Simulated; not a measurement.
# Sr2Sn2H2Ga2, r2SCAN: a self-consistent calculation at fixed positions

Program: an electronic-structure code (development build), plane waves with its own PAW datasets. The cell is strained, with displaced atoms. It was generated, and needn't be a real material.

## Input

Lengths are in Å, energies in eV and positions fractional. Keys for the starting density, mixing and convergence are left out.

```yaml
crystal:
  lattice:
    - [4.758917, 0.032922, -5.363026]
    - [-2.385509, 3.958588, -0.029846]
    - [4.604819, -0.135864, 5.229953]
  atoms:
    - { symbol: Sr, position: [0.00325, 0.011542, 0.989212] }
    - { symbol: Sr, position: [0.494117, 0.969747, 0.500974] }
    - { symbol: Sn, position: [0.440106, 0.650357, 0.877718] }
    - { symbol: Sn, position: [0.928687, 0.650762, 0.400689] }
    - { symbol: H, position: [0.370175, 0.35042, 0.308733] }
    - { symbol: H, position: [0.860555, 0.337635, 0.793874] }
    - { symbol: Ga, position: [0.017716, 0.322675, 0.619605] }
    - { symbol: Ga, position: [0.521347, 0.340034, 0.123301] }
kpoints:
  mp_grid: { grid: [3, 5, 3], shift: [0.0, 0.0, 0.0] }
magnetization:
  spin_polarized: false
scf:
  occupations: { method: fermi_dirac }
  lower_state_search: "off"
hamiltonian:
  pseudopotentials: { kind: paw }
  xc: r2scan
total_charge: 1
basis:
  ecutwfc: 500
```

## Result

- Free energy: -26810.8492 eV per cell, -3351.3561 eV per atom (its zero depends on the PAW datasets)
- Energy extrapolated to zero smearing: -26810.7818 eV per cell
- Valence electrons: 75
- k-points at the start of the run: 23
- Spin: not polarised

Electrons near each atom are the smooth valence density's integral over a sphere (radii in Å: Sr 1.40, Sn 1.40, H 0.66, Ga 1.40). The spheres may overlap, only waves up to 11 Å⁻¹ are summed, and the values aren't ionic charges.

| Atom | Electrons |
|---|---|
| Sr 1 | 7.90 |
| Sr 2 | 7.92 |
| Sn 3 | 12.19 |
| Sn 4 | 12.22 |
| H 5 | 0.64 |
| H 6 | 0.64 |
| Ga 7 | 11.99 |
| Ga 8 | 11.93 |

Long-wave Fourier components of the smooth valence density, as its integral over the cell times exp(-iG·r), in electrons:

| h k l | d, Å | Re | Im |
|---|---|---|---|
| 1 0 0 | 6.493 | -0.37 | 0.65 |
| 0 0 1 | 6.240 | -1.42 | 1.76 |
| 1 0 -1 | 5.293 | -23.8 | -8.15 |
| 0 1 -1 | 4.255 | 0.65 | -2.47 |
| 1 -1 0 | 4.211 | 1.67 | 1.51 |
| 1 -1 1 | 4.062 | -5.78 | -3.15 |
| 1 0 1 | 3.981 | -10.9 | -0.05 |
| 0 1 0 | 3.931 | -11.0 | -2.43 |
| 2 0 -1 | 3.276 | 0.35 | -3.62 |
| 2 0 0 | 3.247 | 40.0 | 9.77 |
| 2 -1 0 | 3.236 | 7.20 | -0.23 |
| 0 1 -2 | 3.209 | 37.4 | 3.73 |
| 1 1 -1 | 3.206 | 11.7 | 1.94 |
| 1 0 -2 | 3.178 | 2.59 | 0.64 |

This state isn't known to be the ground state.
